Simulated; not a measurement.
# PtRb2Cl6, PBE: a self-consistent calculation at fixed positions

Program: an electronic-structure code (development build), plane waves with its own PAW datasets. The cell is strained, with displaced atoms. It was generated, and needn't be a real material.

## Input

Lengths are in Å, energies in eV and positions fractional. Keys for the starting density, mixing and convergence are left out.

```yaml
crystal:
  lattice:
    - [-0.031811, 5.032423, 4.99609]
    - [4.938093, 0.023636, 4.940643]
    - [4.995586, 5.034469, -0.033857]
  atoms:
    - { symbol: Pt, position: [0.994669, 0.009232, 0.002556] }
    - { symbol: Rb, position: [0.235321, 0.277953, 0.252802] }
    - { symbol: Rb, position: [0.737621, 0.738047, 0.751167] }
    - { symbol: Cl, position: [0.73622, 0.243444, 0.23171] }
    - { symbol: Cl, position: [0.208138, 0.754164, 0.239328] }
    - { symbol: Cl, position: [0.230446, 0.756029, 0.783484] }
    - { symbol: Cl, position: [0.778922, 0.229382, 0.765904] }
    - { symbol: Cl, position: [0.25601, 0.218296, 0.759323] }
    - { symbol: Cl, position: [0.77855, 0.78157, 0.20759] }
kpoints:
  mp_grid: { grid: [3, 3, 3], shift: [0.5, 0.5, 0.5] }
magnetization:
  spin_polarized: false
scf:
  occupations: { method: fermi_dirac }
  lower_state_search: "off"
hamiltonian:
  pseudopotentials: { kind: paw }
  xc: pbe
basis:
  ecutwfc: 420
```

## Result

- Free energy: -25545.4473 eV per cell, -2838.3830 eV per atom (its zero depends on the PAW datasets)
- Energy extrapolated to zero smearing: -25545.4472 eV per cell
- Valence electrons: 78
- k-points at the start of the run: 14
- Spin: not polarised

Electrons near each atom are the smooth valence density's integral over a sphere (radii in Å: Pt 1.40, Rb 1.40, Cl 1.28). The spheres may overlap, only waves up to 11 Å⁻¹ are summed, and the values aren't ionic charges.

| Atom | Electrons |
|---|---|
| Pt 1 | 17.33 |
| Rb 2 | 7.45 |
| Rb 3 | 7.44 |
| Cl 4 | 6.24 |
| Cl 5 | 6.29 |
| Cl 6 | 6.22 |
| Cl 7 | 6.28 |
| Cl 8 | 6.23 |
| Cl 9 | 6.33 |

Long-wave Fourier components of the smooth valence density, as its integral over the cell times exp(-iG·r), in electrons:

| h k l | d, Å | Re | Im |
|---|---|---|---|
| 0 0 1 | 5.805 | 20.1 | -0.12 |
| 1 0 0 | 5.802 | 19.1 | 0.53 |
| 1 1 1 | 5.753 | 23.0 | -0.26 |
| 0 1 0 | 5.717 | 17.2 | -0.76 |
| 1 0 1 | 5.021 | 12.9 | -0.38 |
| 1 1 0 | 4.985 | 12.8 | 2.50 |
| 0 1 1 | 4.982 | 12.8 | 1.74 |
| 1 0 -1 | 3.556 | 14.0 | 2.56 |
| 1 1 2 | 3.546 | 14.3 | -0.34 |
| 2 1 1 | 3.545 | 14.3 | 2.40 |
| 0 1 -1 | 3.530 | 14.0 | -0.23 |
| 1 -1 0 | 3.528 | 13.5 | 0.76 |
| 1 2 1 | 3.493 | 13.5 | -0.89 |
| 1 0 2 | 3.030 | 12.0 | 0.19 |

This state isn't known to be the ground state.
